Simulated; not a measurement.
# Mn4Y2, r2SCAN: a self-consistent calculation at fixed positions

Program: an electronic-structure code (development build), plane waves with its own PAW datasets. The cell is strained, with displaced atoms. It was generated, and needn't be a real material.

## Input

Lengths are in Å, energies in eV and positions fractional. Keys for the starting density, mixing and convergence are left out.

```yaml
crystal:
  lattice:
    - [0.010175, 3.827871, 3.909454]
    - [3.861292, 0.002216, 3.917413]
    - [3.846681, 3.821219, 0.016827]
  atoms:
    - { symbol: Mn, position: [0.615231, 0.606398, 0.651427] }
    - { symbol: Mn, position: [0.109002, 0.638291, 0.619342] }
    - { symbol: Mn, position: [0.604169, 0.629028, 0.157993] }
    - { symbol: Mn, position: [0.599813, 0.111924, 0.624861] }
    - { symbol: "Y", position: [0.990612, 0.010961, 0.004144] }
    - { symbol: "Y", position: [0.268384, 0.248021, 0.219364] }
kpoints:
  mp_grid: { grid: [4, 4, 4], shift: [0.0, 0.0, 0.0] }
magnetization:
  spin_polarized: false
scf:
  occupations: { method: fermi_dirac }
  lower_state_search: "off"
hamiltonian:
  pseudopotentials: { kind: paw }
  xc: r2scan
basis:
  ecutwfc: 500
```

## Result

- Free energy: -23330.4248 eV per cell, -3888.4041 eV per atom (its zero depends on the PAW datasets)
- Energy extrapolated to zero smearing: -23330.2525 eV per cell
- Valence electrons: 82
- k-points at the start of the run: 36
- Spin: not polarised

Electrons near each atom are the smooth valence density's integral over a sphere (radii in Å: Mn 1.40, Y 1.40). The spheres may overlap, only waves up to 11 Å⁻¹ are summed, and the values aren't ionic charges.

| Atom | Electrons |
|---|---|
| Mn 1 | 14.34 |
| Mn 2 | 14.32 |
| Mn 3 | 14.34 |
| Mn 4 | 14.34 |
| Y 5 | 8.87 |
| Y 6 | 8.89 |

Long-wave Fourier components of the smooth valence density, as its integral over the cell times exp(-iG·r), in electrons:

| h k l | d, Å | Re | Im |
|---|---|---|---|
| 1 1 1 | 4.467 | -9.03 | -11.8 |
| 0 1 0 | 4.463 | -9.45 | 10.3 |
| 1 0 0 | 4.451 | -13.2 | 8.36 |
| 0 0 1 | 4.441 | -9.55 | 9.57 |
| 1 1 0 | 3.905 | 0.37 | 0.55 |
| 0 1 1 | 3.849 | 0.71 | -2.34 |
| 1 0 1 | 3.823 | -0.05 | -0.23 |
| 1 2 1 | 2.750 | 9.80 | -5.92 |
| 2 1 1 | 2.735 | 8.65 | 1.86 |
| 1 0 -1 | 2.732 | 9.24 | -1.19 |
| 0 1 -1 | 2.729 | 8.90 | -2.06 |
| 1 -1 0 | 2.714 | 9.15 | -1.52 |
| 1 1 2 | 2.711 | 9.22 | 8.61 |
| 2 2 1 | 2.352 | 19.5 | -11.0 |

This state isn't known to be the ground state.
